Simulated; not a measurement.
# MnF3Tl, r2SCAN: a self-consistent calculation at fixed positions

Program: an electronic-structure code (development build), plane waves with its own PAW datasets. The cell is a known structure type with other elements put in, at an estimated volume. It was generated, and needn't be a real material.

## Input

Lengths are in Å, energies in eV and positions fractional. Keys for the starting density, mixing and convergence are left out.

```yaml
crystal:
  lattice:
    - [4.3692134, 0.0, 0.0]
    - [0.0, 4.3692134, 0.0]
    - [0.0, 0.0, 4.3692134]
  atoms:
    - { symbol: Mn, position: [0.0, 0.0, 0.0], spin: 5.0 }
    - { symbol: F, position: [0.5, 0.0, 0.0] }
    - { symbol: F, position: [0.0, 0.5, 0.0] }
    - { symbol: F, position: [0.0, 0.0, 0.5] }
    - { symbol: Tl, position: [0.5, 0.5, 0.5] }
kpoints:
  mp_grid: { grid: [4, 4, 4], shift: [0.0, 0.0, 0.0] }
magnetization:
  spin_polarized: true
scf:
  occupations: { method: fermi_dirac, width: 0.0283 }
hamiltonian:
  pseudopotentials: { kind: paw }
  xc: r2scan
basis:
  ecutwfc: 500
```

## Result

- Free energy: -17795.6864 eV per cell, -3559.1373 eV per atom (its zero depends on the PAW datasets)
- Energy extrapolated to zero smearing: -17795.6864 eV per cell
- Valence electrons: 49
- k-points at the start of the run: 10
- Spin: collinear
- Total spin moment of the cell: about 5.0 μB

Electrons near each atom are the smooth valence density's integral over a sphere (radii in Å: Mn 1.40, F 0.96, Tl 1.40). The spheres may overlap, only waves up to 11 Å⁻¹ are summed, and the values aren't ionic charges. The spin moments are the program's own, from other spheres that don't overlap.

| Atom | Electrons | Spin moment, μB |
|---|---|---|
| Mn 1 | 13.85 | 4.32 |
| F 2 | 6.71 | 0.06 |
| F 3 | 6.71 | 0.06 |
| F 4 | 6.71 | 0.06 |
| Tl 5 | 11.09 | 0.00 |

Long-wave Fourier components of the smooth valence density, as its integral over the cell times exp(-iG·r), in electrons:

| h k l | d, Å | Re | Im |
|---|---|---|---|
| 0 0 1 | 4.369 | 9.17 | 0.00 |
| 0 1 0 | 4.369 | 9.17 | 0.00 |
| 1 0 0 | 4.369 | 9.17 | 0.00 |
| 0 1 1 | 3.090 | 12.0 | 0.00 |
| 0 1 -1 | 3.090 | 12.0 | 0.00 |
| 1 0 1 | 3.090 | 12.0 | 0.00 |
| 1 0 -1 | 3.090 | 12.0 | 0.00 |
| 1 1 0 | 3.090 | 12.0 | 0.00 |
| 1 -1 0 | 3.090 | 12.0 | 0.00 |
| 1 1 1 | 2.523 | -11.3 | 0.00 |
| 1 1 -1 | 2.523 | -11.3 | 0.00 |
| 1 -1 1 | 2.523 | -11.3 | 0.00 |
| 1 -1 -1 | 2.523 | -11.3 | 0.00 |
| 0 0 2 | 2.185 | 26.0 | 0.00 |

This state isn't known to be the ground state.
